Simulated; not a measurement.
# TmInTb4, r2SCAN: a self-consistent calculation at fixed positions

Program: an electronic-structure code (development build), plane waves with its own PAW datasets. The cell is a known structure type with other elements put in, at an estimated volume. It was generated, and needn't be a real material.

## Input

Lengths are in Å, energies in eV and positions fractional. Keys for the starting density, mixing and convergence are left out.

```yaml
crystal:
  lattice:
    - [0.0, 4.17587, 4.17587]
    - [4.17587, 0.0, 4.17587]
    - [4.17587, 4.17587, 0.0]
  atoms:
    - { symbol: Tm, position: [0.75, 0.75, 0.75] }
    - { symbol: In, position: [0.0, 0.0, 0.0] }
    - { symbol: Tb, position: [0.37437, 0.37437, 0.37437] }
    - { symbol: Tb, position: [0.87689, 0.37437, 0.37437] }
    - { symbol: Tb, position: [0.37437, 0.37437, 0.87689] }
    - { symbol: Tb, position: [0.37437, 0.87689, 0.37437] }
kpoints:
  mp_grid: { grid: [4, 4, 4], shift: [0.0, 0.0, 0.0] }
magnetization:
  spin_polarized: false
scf:
  occupations: { method: fermi_dirac }
  lower_state_search: standard
hamiltonian:
  pseudopotentials: { kind: paw }
  xc: r2scan
basis:
  ecutwfc: 500
```

## Result

- Free energy: -58337.3018 eV per cell, -9722.8836 eV per atom (its zero depends on the PAW datasets)
- Energy extrapolated to zero smearing: -58336.9382 eV per cell
- Valence electrons: 112
- k-points at the start of the run: 36 (the crystal's symmetry wasn't imposed)
- Spin: not polarised

Electrons near each atom are the smooth valence density's integral over a sphere (radii in Å: Tm 1.40, In 1.40, Tb 1.40). The spheres may overlap, only waves up to 11 Å⁻¹ are summed, and the values aren't ionic charges.

| Atom | Electrons |
|---|---|
| Tm 1 | 20.91 |
| In 2 | 11.45 |
| Tb 3 | 17.18 |
| Tb 4 | 17.18 |
| Tb 5 | 17.18 |
| Tb 6 | 17.18 |

Long-wave Fourier components of the smooth valence density, as its integral over the cell times exp(-iG·r), in electrons:

| h k l | d, Å | Re | Im |
|---|---|---|---|
| 0 0 1 | 4.822 | -11.0 | -2.53 |
| 0 1 0 | 4.822 | -11.0 | -2.53 |
| 1 0 0 | 4.822 | -11.0 | -2.52 |
| 1 1 1 | 4.822 | -11.0 | 2.52 |
| 0 1 1 | 4.176 | -9.20 | 0.00 |
| 1 0 1 | 4.176 | -9.18 | 0.00 |
| 1 1 0 | 4.176 | -9.18 | 0.00 |
| 0 1 -1 | 2.953 | 23.4 | 0.00 |
| 1 0 -1 | 2.953 | 23.4 | 0.00 |
| 1 1 2 | 2.953 | 23.4 | 0.00 |
| 1 2 1 | 2.953 | 23.4 | 0.00 |
| 1 -1 0 | 2.953 | 23.4 | 0.00 |
| 2 1 1 | 2.953 | 23.4 | 0.00 |
| 0 1 2 | 2.518 | 20.4 | -28.0 |

This state isn't known to be the ground state.
